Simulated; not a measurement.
# K2LiAlF6, a composed functional: a self-consistent calculation at fixed positions

Program: an electronic-structure code (development build), plane waves with its own PAW datasets. The cell is disordered. It was generated, and needn't be a real material.

## Input

Lengths are in Å, energies in eV and positions fractional. Keys for the starting density, mixing and convergence are left out.

```yaml
crystal:
  lattice:
    - [4.201281, -1.323639, -0.489329]
    - [0.260322, 5.284061, -0.59114]
    - [-0.245858, 0.239118, 5.481024]
  atoms:
    - { symbol: K, position: [0.379772, 0.272459, 0.746378] }
    - { symbol: K, position: [0.65692, 0.842202, 0.192212] }
    - { symbol: Li, position: [0.812125, 0.391625, 0.387817] }
    - { symbol: Al, position: [0.959304, 0.678512, 0.778329] }
    - { symbol: F, position: [0.853754, 0.096976, 0.875236] }
    - { symbol: F, position: [0.539083, 0.749488, 0.735619] }
    - { symbol: F, position: [0.148468, 0.24753, 0.270423] }
    - { symbol: F, position: [0.114323, 0.558734, 0.095102] }
    - { symbol: F, position: [0.334568, 0.843125, 0.518376] }
    - { symbol: F, position: [0.80158, 0.103863, 0.596559] }
kpoints:
  mp_grid: { grid: [4, 4, 4], shift: [0.5, 0.0, 0.0] }
magnetization:
  spin_polarized: false
scf:
  occupations: { method: fermi_dirac, width: 0.0164 }
  lower_state_search: "off"
hamiltonian:
  pseudopotentials: { kind: paw }
  xc:
    exchange: { pbe: { weight: 1.0, kappa: 1.035, mu: 0.2113 } }
    correlation: pbe
basis:
  ecutwfc: 420
```

## Result

- Free energy: -8660.9044 eV per cell, -866.0904 eV per atom (its zero depends on the PAW datasets)
- Energy extrapolated to zero smearing: -8660.8954 eV per cell
- Valence electrons: 66
- k-points at the start of the run: 32
- Spin: not polarised

Electrons near each atom are the smooth valence density's integral over a sphere (radii in Å: K 1.40, Li 1.40, Al 1.40, F 0.96). The spheres may overlap, only waves up to 11 Å⁻¹ are summed, and the values aren't ionic charges.

| Atom | Electrons |
|---|---|
| K 1 | 8.01 |
| K 2 | 8.00 |
| Li 3 | 2.98 |
| Al 4 | 2.16 |
| F 5 | 6.76 |
| F 6 | 6.81 |
| F 7 | 6.68 |
| F 8 | 6.70 |
| F 9 | 6.74 |
| F 10 | 6.78 |

Long-wave Fourier components of the smooth valence density, as its integral over the cell times exp(-iG·r), in electrons:

| h k l | d, Å | Re | Im |
|---|---|---|---|
| 0 0 1 | 5.381 | -2.52 | 5.78 |
| 0 1 0 | 5.137 | 8.36 | -1.16 |
| 1 0 0 | 4.228 | -1.13 | 0.89 |
| 0 1 -1 | 3.947 | -8.50 | -5.32 |
| 1 -1 0 | 3.766 | -1.76 | 22.7 |
| 1 0 -1 | 3.677 | 11.1 | 11.2 |
| 0 1 1 | 3.521 | -3.85 | 6.64 |
| 1 -1 -1 | 3.215 | 4.01 | 1.76 |
| 1 0 1 | 3.057 | 0.73 | -7.78 |
| 1 -1 1 | 2.971 | 3.70 | 4.44 |
| 1 1 0 | 2.921 | -3.94 | -1.47 |
| 1 1 -1 | 2.807 | -2.80 | -2.23 |
| 0 0 2 | 2.690 | -9.00 | -6.61 |
| 0 2 0 | 2.568 | -10.9 | -1.92 |

This state isn't known to be the ground state.
